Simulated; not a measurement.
# Au2Rb2I6, PBEsol: a self-consistent calculation at fixed positions

Program: an electronic-structure code (development build), plane waves with its own PAW datasets. The cell matches entry 2206809 of the Crystallography Open Database, at 1.012 times its volume per atom. It carries a charge of -2 e.

## Input

Lengths are in Å, energies in eV and positions fractional. Keys for the starting density, mixing and convergence are left out.

```yaml
crystal:
  lattice:
    - [3.385205, 3.981909, 5.925585]
    - [3.385205, -3.981909, 5.925585]
    - [8.76, 0.0, 0.0]
  atoms:
    - { symbol: Au, position: [0.0, 0.0, 0.0] }
    - { symbol: Au, position: [0.5, 0.5, 0.5] }
    - { symbol: Rb, position: [0.7328, 0.7328, 0.7643] }
    - { symbol: Rb, position: [0.2672, 0.2672, 0.2357] }
    - { symbol: I, position: [0.27012, 0.80132, 0.18228] }
    - { symbol: I, position: [0.19868, 0.72988, 0.81772] }
    - { symbol: I, position: [0.72988, 0.19868, 0.81772] }
    - { symbol: I, position: [0.80132, 0.27012, 0.18228] }
    - { symbol: I, position: [0.71716, 0.71716, 0.35074] }
    - { symbol: I, position: [0.28284, 0.28284, 0.64926] }
kpoints:
  mp_grid: { grid: [3, 3, 3], shift: [0.5, 0.5, 0.0] }
magnetization:
  spin_polarized: false
scf:
  occupations: { method: fermi_dirac, width: 0.1072 }
  lower_state_search: "off"
hamiltonian:
  pseudopotentials: { kind: paw }
  xc: pbesol
total_charge: -2
basis:
  ecutwfc: 420
```

## Result

- Free energy: -77035.8691 eV per cell, -7703.5869 eV per atom (its zero depends on the PAW datasets)
- Energy extrapolated to zero smearing: -77035.8617 eV per cell
- Valence electrons: 160
- k-points at the start of the run: 10
- Spin: not polarised

Electrons near each atom are the smooth valence density's integral over a sphere (radii in Å: Au 1.40, Rb 1.40, I 1.40). The spheres may overlap, only waves up to 11 Å⁻¹ are summed, and the values aren't ionic charges.

| Atom | Electrons |
|---|---|
| Au 1 | 18.03 |
| Au 2 | 17.90 |
| Rb 3 | 7.45 |
| Rb 4 | 7.45 |
| I 5 | 15.20 |
| I 6 | 15.20 |
| I 7 | 15.20 |
| I 8 | 15.20 |
| I 9 | 15.19 |
| I 10 | 15.19 |

Long-wave Fourier components of the smooth valence density, as the integral over the cell of the density times exp(-iG·r), in electrons:

| h k l | d, Å | Re | Im |
|---|---|---|---|
| 0 0 1 | 7.606 | 8.70 | 0.00 |
| 0 1 0 | 6.610 | -2.06 | 0.00 |
| 1 0 0 | 6.610 | -2.06 | 0.00 |
| 1 1 1 | 6.489 | 6.94 | 0.00 |
| 1 1 0 | 5.926 | 45.8 | 0.00 |
| 0 1 1 | 5.856 | 47.1 | 0.00 |
| 1 0 1 | 5.856 | 47.1 | 0.00 |
| 1 0 -1 | 4.420 | 27.3 | 0.00 |
| 0 1 -1 | 4.420 | 27.3 | 0.00 |
| 1 1 2 | 4.320 | 10.5 | 0.00 |
| 1 -1 0 | 3.982 | 15.5 | 0.00 |
| 1 2 1 | 3.949 | 13.1 | 0.00 |
| 2 1 1 | 3.949 | 13.1 | 0.00 |
| 1 1 -1 | 3.841 | 55.1 | 0.00 |

This state isn't known to be the ground state.
